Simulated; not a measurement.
# LaAg, PBE with spin-orbit coupling: a self-consistent calculation at fixed positions

Program: an electronic-structure code (development build), plane waves with its own PAW datasets. The cell is a known structure type with other elements put in, then strained and with its atoms displaced. It was generated, and needn't be a real material.

## Input

Lengths are in Å, energies in eV and positions fractional. Keys for the starting density, mixing and convergence are left out.

```yaml
crystal:
  lattice:
    - [3.781251, 0.054476, 0.098435]
    - [0.054476, 3.71372, -0.087979]
    - [0.098435, -0.087979, 3.802169]
  atoms:
    - { symbol: La, position: [0.479868, 0.458513, 0.513767] }
    - { symbol: Ag, position: [0.035557, 0.956706, 0.925333] }
kpoints:
  mp_grid: { grid: [5, 5, 5], shift: [0.5, 0.0, 0.0] }
magnetization:
  noncollinear: true
  spin_orbit: true
scf:
  occupations: { method: fermi_dirac }
hamiltonian:
  pseudopotentials: { kind: paw_fr }
  xc: pbe
basis:
  ecutwfc: 420
```

## Result

- Free energy: -13848.5777 eV per cell, -6924.2889 eV per atom (its zero depends on the PAW datasets)
- Energy extrapolated to zero smearing: -13848.5376 eV per cell
- Valence electrons: 30
- k-points at the start of the run: 63
- Spin: spinor wavefunctions, with every site's spin moment under 0.01 μB

Electrons near each atom are the smooth valence density's integral over a sphere (radii in Å: La 1.40, Ag 1.40). The spheres may overlap, only waves up to 11 Å⁻¹ are summed, and the values aren't ionic charges.

| Atom | Electrons |
|---|---|
| La 1 | 8.25 |
| Ag 2 | 18.15 |

Long-wave Fourier components of the smooth valence density, as its integral over the cell times exp(-iG·r), in electrons:

| h k l | d, Å | Re | Im |
|---|---|---|---|
| 0 0 1 | 3.795 | 7.46 | 7.11 |
| 1 0 0 | 3.776 | 8.71 | -3.95 |
| 0 1 0 | 3.709 | 8.66 | 2.48 |
| 1 0 1 | 2.751 | 14.8 | 3.00 |
| 0 1 -1 | 2.719 | 14.5 | -1.17 |
| 1 1 0 | 2.688 | 14.5 | 1.77 |
| 1 0 -1 | 2.609 | 11.6 | -6.54 |
| 1 -1 0 | 2.606 | 12.9 | -5.75 |
| 0 1 1 | 2.591 | 11.1 | 8.06 |
| 1 -1 1 | 2.223 | 7.38 | 0.21 |
| 1 1 1 | 2.197 | 6.14 | 4.01 |
| 1 1 -1 | 2.191 | 6.65 | -4.73 |
| 1 -1 -1 | 2.081 | 3.22 | -7.07 |
| 0 0 2 | 1.897 | 5.61 | 6.04 |

This state isn't known to be the ground state.
